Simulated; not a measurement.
# Ag2Ga2S4, PBE0: a self-consistent calculation at fixed positions

Program: an electronic-structure code (development build), plane waves with its own PAW datasets. The cell is a known structure type with other elements put in, at an estimated volume. It was generated, and needn't be a real material.

## Input

Lengths are in Å, energies in eV and positions fractional. Keys for the starting density, mixing and convergence are left out.

```yaml
crystal:
  lattice:
    - [0.0, 5.736351, 0.0]
    - [5.736351, 0.0, 0.0]
    - [2.868175, 2.868175, -5.224468]
  atoms:
    - { symbol: Ag, position: [0.0, 0.0, 0.0] }
    - { symbol: Ag, position: [0.75, 0.25, 0.5] }
    - { symbol: Ga, position: [0.5, 0.5, 0.0] }
    - { symbol: Ga, position: [0.25, 0.75, 0.5] }
    - { symbol: S, position: [0.375, 0.395, 0.75] }
    - { symbol: S, position: [0.605, 0.125, 0.25] }
    - { symbol: S, position: [0.875, 0.855, 0.75] }
    - { symbol: S, position: [0.145, 0.625, 0.25] }
kpoints:
  mp_grid: { grid: [2, 2, 2], shift: [0, 0, 0] }
magnetization:
  spin_polarized: false
scf:
  occupations: { method: fermi_dirac, width: 0.0608 }
hamiltonian:
  pseudopotentials: { kind: paw }
  xc: pbe0
basis:
  ecutwfc: 420
```

## Result

The hybrid ran on the mesh above. Its free energy and density were then corrected to a 4×4×4 mesh, by adding the change that a PBE run showed between the two meshes.

- Free energy: -26369.1296 eV per cell, -3296.1412 eV per atom (its zero depends on the PAW datasets)
- Valence electrons: 88
- k-points at the start of the run: 4
- Spin: not polarised

Electrons near each atom are the smooth valence density's integral over a sphere (radii in Å: Ag 1.40, Ga 1.40, S 1.32). The spheres may overlap, only waves up to 11 Å⁻¹ are summed, and the values aren't ionic charges.

| Atom | Electrons |
|---|---|
| Ag 1 | 18.18 |
| Ag 2 | 18.18 |
| Ga 3 | 12.11 |
| Ga 4 | 12.11 |
| S 5 | 5.44 |
| S 6 | 5.44 |
| S 7 | 5.44 |
| S 8 | 5.44 |

Long-wave Fourier components of the smooth valence density, as its integral over the cell times exp(-iG·r), in electrons:

| h k l | d, Å | Re | Im |
|---|---|---|---|
| 0 1 0 | 5.028 | 4.41 | -4.41 |
| 1 0 0 | 5.028 | 4.41 | 4.41 |
| 0 1 1 | 5.028 | 4.41 | 4.41 |
| 1 0 1 | 5.028 | 4.41 | -4.41 |
| 1 1 0 | 3.204 | 45.1 | 11.6 |
| 1 -1 1 | 3.204 | 45.1 | 11.6 |
| 1 -1 -1 | 3.204 | 45.1 | -11.6 |
| 1 1 2 | 3.204 | 45.1 | -11.6 |
| 0 1 2 | 2.977 | 4.18 | -4.18 |
| 0 1 -1 | 2.977 | 4.18 | 4.18 |
| 1 0 2 | 2.977 | 4.18 | 4.18 |
| 1 0 -1 | 2.977 | 4.18 | -4.18 |
| 0 2 1 | 2.868 | 32.6 | 0.00 |
| 2 0 1 | 2.868 | 32.6 | 0.00 |

This state isn't known to be the ground state.
